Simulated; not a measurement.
# S8Cd2Al4, a composed functional: a self-consistent calculation at fixed positions

Program: an electronic-structure code (development build), plane waves with its own PAW datasets. The cell is a slab in vacuum. It was generated, and needn't be a real material.

## Input

Lengths are in Å, energies in eV and positions fractional. Keys for the starting density, mixing and convergence are left out.

```yaml
crystal:
  lattice:
    - [5.545464, 0.0, 0.0]
    - [-2.879608, -5.949573, 0.0]
    - [0.0, 0.0, 19.415179]
  atoms:
    - { symbol: S, position: [0.334984, 0.199548, 0.230232] }
    - { symbol: S, position: [0.520944, 0.635902, 0.480464] }
    - { symbol: S, position: [0.033288, 0.570807, 0.164842] }
    - { symbol: S, position: [0.247648, 0.04107, 0.420706] }
    - { symbol: S, position: [0.698504, 0.94464, 0.102278] }
    - { symbol: S, position: [0.931354, 0.410783, 0.349993] }
    - { symbol: S, position: [0.430998, 0.338895, 0.047402] }
    - { symbol: S, position: [0.628489, 0.80439, 0.297627] }
    - { symbol: Cd, position: [0.507757, 0.033238, 0.016574] }
    - { symbol: Cd, position: [0.723333, 0.503708, 0.266793] }
    - { symbol: Al, position: [0.416062, 0.870626, 0.195047] }
    - { symbol: Al, position: [0.629658, 0.347112, 0.440673] }
    - { symbol: Al, position: [0.13926, 0.258264, 0.135817] }
    - { symbol: Al, position: [0.335074, 0.747233, 0.382101] }
kpoints:
  mp_grid: { grid: [4, 3, 1], shift: [0.0, 0.0, 0.0] }
magnetization:
  spin_polarized: false
scf:
  occupations: { method: gaussian, width: 0.0323 }
  lower_state_search: "off"
hamiltonian:
  pseudopotentials: { kind: paw }
  xc:
    exchange: { pbe: { weight: 1.0, kappa: 1.132, mu: 0.1551 } }
    correlation: pbesol
basis:
  ecutwfc: 420
```

## Result

- Free energy: -25699.3316 eV per cell, -1835.6665 eV per atom (its zero depends on the PAW datasets)
- Energy extrapolated to zero smearing: -25699.3316 eV per cell
- Valence electrons: 100
- k-points at the start of the run: 7
- Spin: not polarised

Electrons near each atom are the smooth valence density's integral over a sphere (radii in Å: S 1.32, Cd 1.40, Al 1.40). The spheres may overlap, only waves up to 11 Å⁻¹ are summed, and the values aren't ionic charges.

| Atom | Electrons |
|---|---|
| S 1 | 5.44 |
| S 2 | 5.23 |
| S 3 | 5.38 |
| S 4 | 5.31 |
| S 5 | 5.53 |
| S 6 | 5.49 |
| S 7 | 5.36 |
| S 8 | 5.46 |
| Cd 9 | 18.91 |
| Cd 10 | 19.17 |
| Al 11 | 2.16 |
| Al 12 | 2.06 |
| Al 13 | 2.18 |
| Al 14 | 2.19 |

Long-wave Fourier components of the smooth valence density, as its integral over the cell times exp(-iG·r), in electrons:

| h k l | d, Å | Re | Im |
|---|---|---|---|
| 0 0 1 | 19.415 | 13.3 | -59.7 |
| 0 0 2 | 9.708 | 0.06 | -0.21 |
| 0 0 3 | 6.472 | 17.9 | -1.51 |
| 0 1 0 | 5.950 | -2.37 | -3.98 |
| 0 1 1 | 5.689 | 19.7 | 6.10 |
| 0 1 -1 | 5.689 | 20.4 | -24.2 |
| 0 1 2 | 5.073 | 28.4 | -12.3 |
| 0 1 -2 | 5.073 | 32.8 | 2.75 |
| 1 -1 0 | 5.061 | -10.3 | -17.8 |
| 1 0 0 | 4.992 | -28.8 | 13.9 |
| 1 -1 1 | 4.897 | -31.3 | 0.42 |
| 1 -1 -1 | 4.897 | -0.70 | -0.30 |
| 0 0 4 | 4.854 | 27.7 | -11.6 |
| 1 0 1 | 4.834 | -0.42 | 6.72 |

This state isn't known to be the ground state.
